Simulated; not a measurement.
# W2Li2O8Si, a composed functional: a self-consistent calculation at fixed positions

Program: an electronic-structure code (development build), plane waves with its own PAW datasets. The cell is a known structure type with other elements put in, at an estimated volume. It was generated, and needn't be a real material.

## Input

Lengths are in Å, energies in eV and positions fractional. Keys for the starting density, mixing and convergence are left out.

```yaml
crystal:
  lattice:
    - [4.928681, 0.0, 0.0]
    - [-2.417946, 5.08074, 0.0]
    - [0.151506, 2.195739, 5.437549]
  atoms:
    - { symbol: W, position: [0.2643, 0.5337, 0.6649] }
    - { symbol: W, position: [0.7357, 0.4663, 0.3351] }
    - { symbol: Li, position: [0.027, 0.072, 0.254] }
    - { symbol: Li, position: [0.973, 0.928, 0.746] }
    - { symbol: O, position: [0.9678, 0.2421, 0.9231] }
    - { symbol: O, position: [0.0322, 0.7579, 0.0769] }
    - { symbol: O, position: [0.5136, 0.7499, 0.81] }
    - { symbol: O, position: [0.4864, 0.2501, 0.19] }
    - { symbol: O, position: [0.5482, 0.7218, 0.3299] }
    - { symbol: O, position: [0.4518, 0.2782, 0.6701] }
    - { symbol: O, position: [0.0437, 0.7276, 0.543] }
    - { symbol: O, position: [0.9563, 0.2724, 0.457] }
    - { symbol: Si, position: [0.5, 0.0, 0.0] }
kpoints:
  mp_grid: { grid: [4, 4, 4], shift: [0.0, 0.5, 0.0] }
magnetization:
  spin_polarized: false
scf:
  occupations: { method: fermi_dirac }
  lower_state_search: "off"
hamiltonian:
  pseudopotentials: { kind: paw }
  xc: { exchange: r2scan, correlation: pbe }
basis:
  ecutwfc: 500
```

## Result

- Free energy: -26395.1392 eV per cell, -2030.3953 eV per atom (its zero depends on the PAW datasets)
- Energy extrapolated to zero smearing: -26395.1176 eV per cell
- Valence electrons: 86
- k-points at the start of the run: 32
- Spin: not polarised

Electrons near each atom are the smooth valence density's integral over a sphere (radii in Å: W 1.40, Li 1.40, O 0.95, Si 1.40). The spheres may overlap, only waves up to 11 Å⁻¹ are summed, and the values aren't ionic charges.

| Atom | Electrons |
|---|---|
| W 1 | 13.57 |
| W 2 | 13.57 |
| Li 3 | 3.46 |
| Li 4 | 3.46 |
| O 5 | 5.84 |
| O 6 | 5.84 |
| O 7 | 5.84 |
| O 8 | 5.84 |
| O 9 | 5.82 |
| O 10 | 5.82 |
| O 11 | 5.82 |
| O 12 | 5.82 |
| Si 13 | 3.32 |

Long-wave Fourier components of the smooth valence density, as its integral over the cell times exp(-iG·r), in electrons:

| h k l | d, Å | Re | Im |
|---|---|---|---|
| 0 0 1 | 5.438 | -10.9 | 0.00 |
| 0 1 0 | 4.711 | -16.5 | 0.00 |
| 0 1 1 | 4.488 | 10.4 | 0.00 |
| 1 -1 0 | 4.367 | -0.13 | 0.00 |
| 1 0 0 | 4.365 | 0.74 | 0.00 |
| 1 0 1 | 3.783 | 15.4 | 0.00 |
| 1 -1 -1 | 3.690 | 17.4 | 0.00 |
| 1 -1 1 | 3.177 | -14.7 | 0.00 |
| 1 0 -1 | 3.120 | -13.6 | 0.00 |
| 0 1 -1 | 3.041 | 13.4 | 0.00 |
| 0 1 2 | 2.865 | 5.01 | 0.00 |
| 1 1 1 | 2.765 | -12.4 | 0.00 |
| 1 -2 -1 | 2.729 | -11.7 | 0.00 |
| 0 0 2 | 2.719 | -7.70 | 0.00 |

This state isn't known to be the ground state.
